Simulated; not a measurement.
# BaB, r2SCAN: a self-consistent calculation at fixed positions

Program: an electronic-structure code (development build), plane waves with its own PAW datasets. The cell is a crystal's, with a point defect. It was generated, and needn't be a real material.

## Input

Lengths are in Å, energies in eV and positions fractional. Keys for the starting density, mixing and convergence are left out.

```yaml
crystal:
  lattice:
    - [1.762336, 3.073302, -0.025468]
    - [-1.813544, 3.102867, -0.001732]
    - [-0.027427, -0.018145, 4.199786]
  atoms:
    - { symbol: Ba, position: [0.994395, 0.006581, 0.006154] }
    - { symbol: B, position: [0.676611, 0.673839, 0.51884] }
kpoints:
  mp_grid: { grid: [6, 6, 4], shift: [0.5, 0.0, 0.0] }
magnetization:
  spin_polarized: false
scf:
  occupations: { method: fermi_dirac }
  lower_state_search: "off"
hamiltonian:
  pseudopotentials: { kind: paw }
  xc: r2scan
basis:
  ecutwfc: 500
```

## Result

- Free energy: -6118.2830 eV per cell, -3059.1415 eV per atom (its zero depends on the PAW datasets)
- Energy extrapolated to zero smearing: -6118.2553 eV per cell
- Valence electrons: 13
- k-points at the start of the run: 72
- Spin: not polarised

Electrons near each atom are the smooth valence density's integral over a sphere (radii in Å: Ba 1.40, B 1.15). The spheres may overlap, only waves up to 11 Å⁻¹ are summed, and the values aren't ionic charges.

| Atom | Electrons |
|---|---|
| Ba 1 | 7.51 |
| B 2 | 2.30 |

Long-wave Fourier components of the smooth valence density, as its integral over the cell times exp(-iG·r), in electrons:

| h k l | d, Å | Re | Im |
|---|---|---|---|
| 0 0 1 | 4.199 | 3.47 | 0.03 |
| 0 1 0 | 3.117 | 2.95 | 1.18 |
| 1 1 0 | 3.088 | 2.71 | -1.22 |
| 1 0 0 | 3.072 | 2.89 | 1.43 |
| 0 1 1 | 2.511 | 2.61 | -0.95 |
| 1 0 -1 | 2.498 | 2.76 | -0.47 |
| 1 1 -1 | 2.498 | 2.69 | 0.76 |
| 0 1 -1 | 2.494 | 2.76 | -0.64 |
| 1 1 1 | 2.477 | 2.80 | 0.44 |
| 1 0 1 | 2.461 | 2.47 | -0.73 |
| 0 0 2 | 2.100 | 1.42 | -0.16 |
| 1 2 0 | 1.797 | 0.69 | -0.07 |
| 1 -1 0 | 1.788 | 0.66 | 0.02 |
| 2 1 0 | 1.771 | 0.60 | -0.04 |

This state isn't known to be the ground state.
